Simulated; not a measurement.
# Hg8O4Cl4, PBE: a self-consistent calculation at fixed positions

Program: an electronic-structure code (development build), plane waves with its own PAW datasets. The cell is strained, with displaced atoms. It was generated, and needn't be a real material.

## Input

Lengths are in Å, energies in eV and positions fractional. Keys for the starting density, mixing and convergence are left out.

```yaml
crystal:
  lattice:
    - [0.019551, 6.027603, -0.024792]
    - [2.129475, -3.03029, 5.737835]
    - [7.860897, 0.04874, -5.762619]
  atoms:
    - { symbol: Hg, position: [0.495067, 0.498906, 0.499363] }
    - { symbol: Hg, position: [0.003078, 0.503072, 0.99866] }
    - { symbol: Hg, position: [0.588504, 0.003074, 0.752474] }
    - { symbol: Hg, position: [0.402698, 0.99113, 0.247426] }
    - { symbol: Hg, position: [0.248144, 0.098454, 0.891241] }
    - { symbol: Hg, position: [0.15018, 0.903718, 0.606021] }
    - { symbol: Hg, position: [0.76311, 0.906612, 0.09464] }
    - { symbol: Hg, position: [0.853336, 0.09468, 0.398931] }
    - { symbol: O, position: [0.253389, 0.151788, 0.429183] }
    - { symbol: O, position: [0.104715, 0.836813, 0.066909] }
    - { symbol: O, position: [0.737915, 0.846162, 0.570753] }
    - { symbol: O, position: [0.893633, 0.149845, 0.941243] }
    - { symbol: Cl, position: [0.480407, 0.382072, 0.143308] }
    - { symbol: Cl, position: [0.105616, 0.609406, 0.357482] }
    - { symbol: Cl, position: [0.513505, 0.612739, 0.85433] }
    - { symbol: Cl, position: [0.891139, 0.386267, 0.636254] }
kpoints:
  mp_grid: { grid: [4, 3, 2], shift: [0.0, 0.0, 0.5] }
magnetization:
  spin_polarized: false
scf:
  occupations: { method: fermi_dirac }
  lower_state_search: "off"
hamiltonian:
  pseudopotentials: { kind: paw }
  xc: pbe
basis:
  ecutwfc: 420
```

## Result

- Free energy: -117091.8252 eV per cell, -7318.2391 eV per atom (its zero depends on the PAW datasets)
- Energy extrapolated to zero smearing: -117091.8250 eV per cell
- Valence electrons: 212
- k-points at the start of the run: 12
- Spin: not polarised

Electrons near each atom are the smooth valence density's integral over a sphere (radii in Å: Hg 1.40, O 0.95, Cl 1.28). The spheres may overlap, only waves up to 11 Å⁻¹ are summed, and the values aren't ionic charges.

| Atom | Electrons |
|---|---|
| Hg 1 | 18.56 |
| Hg 2 | 18.61 |
| Hg 3 | 18.56 |
| Hg 4 | 18.54 |
| Hg 5 | 18.50 |
| Hg 6 | 18.48 |
| Hg 7 | 18.48 |
| Hg 8 | 18.48 |
| O 9 | 5.54 |
| O 10 | 5.58 |
| O 11 | 5.53 |
| O 12 | 5.53 |
| Cl 13 | 6.15 |
| Cl 14 | 6.15 |
| Cl 15 | 6.16 |
| Cl 16 | 6.16 |

Long-wave Fourier components of the smooth valence density, as its integral over the cell times exp(-iG·r), in electrons:

| h k l | d, Å | Re | Im |
|---|---|---|---|
| 0 0 1 | 9.380 | 0.74 | 1.47 |
| 0 1 0 | 5.882 | 52.1 | 0.57 |
| 0 1 -1 | 5.733 | 0.47 | -0.21 |
| 1 -1 0 | 5.370 | -1.52 | 0.00 |
| 1 0 0 | 5.358 | -0.90 | -1.98 |
| 1 -1 1 | 4.951 | -7.98 | -0.39 |
| 1 0 -1 | 4.904 | 10.0 | 2.18 |
| 0 0 2 | 4.690 | 27.4 | 0.42 |
| 0 1 1 | 4.467 | 1.28 | 1.78 |
| 1 0 1 | 4.437 | 18.1 | -0.65 |
| 1 -1 -1 | 4.416 | -20.2 | -0.40 |
| 0 1 -2 | 4.277 | -70.5 | 0.25 |
| 1 -1 2 | 3.789 | 21.0 | 4.48 |
| 1 0 -2 | 3.751 | 22.7 | 4.29 |

This state isn't known to be the ground state.
